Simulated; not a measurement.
# NiScO2, a composed functional: a self-consistent calculation at fixed positions

Program: an electronic-structure code (development build), plane waves with its own PAW datasets. The cell is a known structure type with other elements put in, then strained and with its atoms displaced. It was generated, and needn't be a real material.

## Input

Lengths are in Å, energies in eV and positions fractional. Keys for the starting density, mixing and convergence are left out.

```yaml
crystal:
  lattice:
    - [2.950369, -0.065073, 0.058326]
    - [-1.53154, 2.566777, -0.048514]
    - [0.137482, -1.727766, 5.0659]
  atoms:
    - { symbol: Ni, position: [0.461001, 0.980465, 0.486205] }
    - { symbol: Sc, position: [0.039818, 0.990022, 0.001379] }
    - { symbol: O, position: [0.302668, 0.551377, 0.816665] }
    - { symbol: O, position: [0.679444, 0.47584, 0.228131] }
kpoints:
  mp_grid: { grid: [5, 5, 2], shift: [0, 0, 0] }
magnetization:
  spin_polarized: false
scf:
  occupations: { method: fermi_dirac }
hamiltonian:
  pseudopotentials: { kind: paw }
  xc: { exchange: pbe, correlation: pbe, exx: { coeff: 0.098 } }
basis:
  ecutwfc: 420
```

## Result

The hybrid ran on the mesh above. Its free energy and density were then corrected to a 7×7×4 mesh, by adding the change that a PBE run showed between the two meshes.

- Free energy: -9110.8372 eV per cell, -2277.7093 eV per atom (its zero depends on the PAW datasets)
- Valence electrons: 41
- k-points at the start of the run: 26
- Spin: not polarised

Electrons near each atom are the smooth valence density's integral over a sphere (radii in Å: Ni 1.38, Sc 1.40, O 0.95). The spheres may overlap, only waves up to 11 Å⁻¹ are summed, and the values aren't ionic charges.

| Atom | Electrons |
|---|---|
| Ni 1 | 17.50 |
| Sc 2 | 11.22 |
| O 3 | 5.87 |
| O 4 | 5.86 |

Long-wave Fourier components of the smooth valence density, as its integral over the cell times exp(-iG·r), in electrons:

| h k l | d, Å | Re | Im |
|---|---|---|---|
| 0 0 1 | 5.050 | -4.36 | -1.89 |
| 1 -1 0 | 2.542 | -6.09 | -3.02 |
| 0 0 2 | 2.525 | 11.3 | 3.93 |
| 0 1 -1 | 2.503 | -7.34 | -0.05 |
| 1 -1 1 | 2.488 | 10.1 | 0.85 |
| 1 0 0 | 2.477 | -9.72 | -4.50 |
| 0 1 0 | 2.392 | 9.79 | 2.43 |
| 1 0 -1 | 2.355 | 9.42 | -0.80 |
| 0 1 -2 | 2.119 | 21.7 | 1.01 |
| 1 0 1 | 2.112 | 19.8 | 2.05 |
| 1 -1 -1 | 2.101 | 21.6 | 0.90 |
| 1 -1 2 | 2.013 | -10.3 | -3.90 |
| 0 1 1 | 1.930 | -9.10 | -1.29 |
| 1 0 -2 | 1.904 | -7.45 | -1.93 |

This state isn't known to be the ground state.
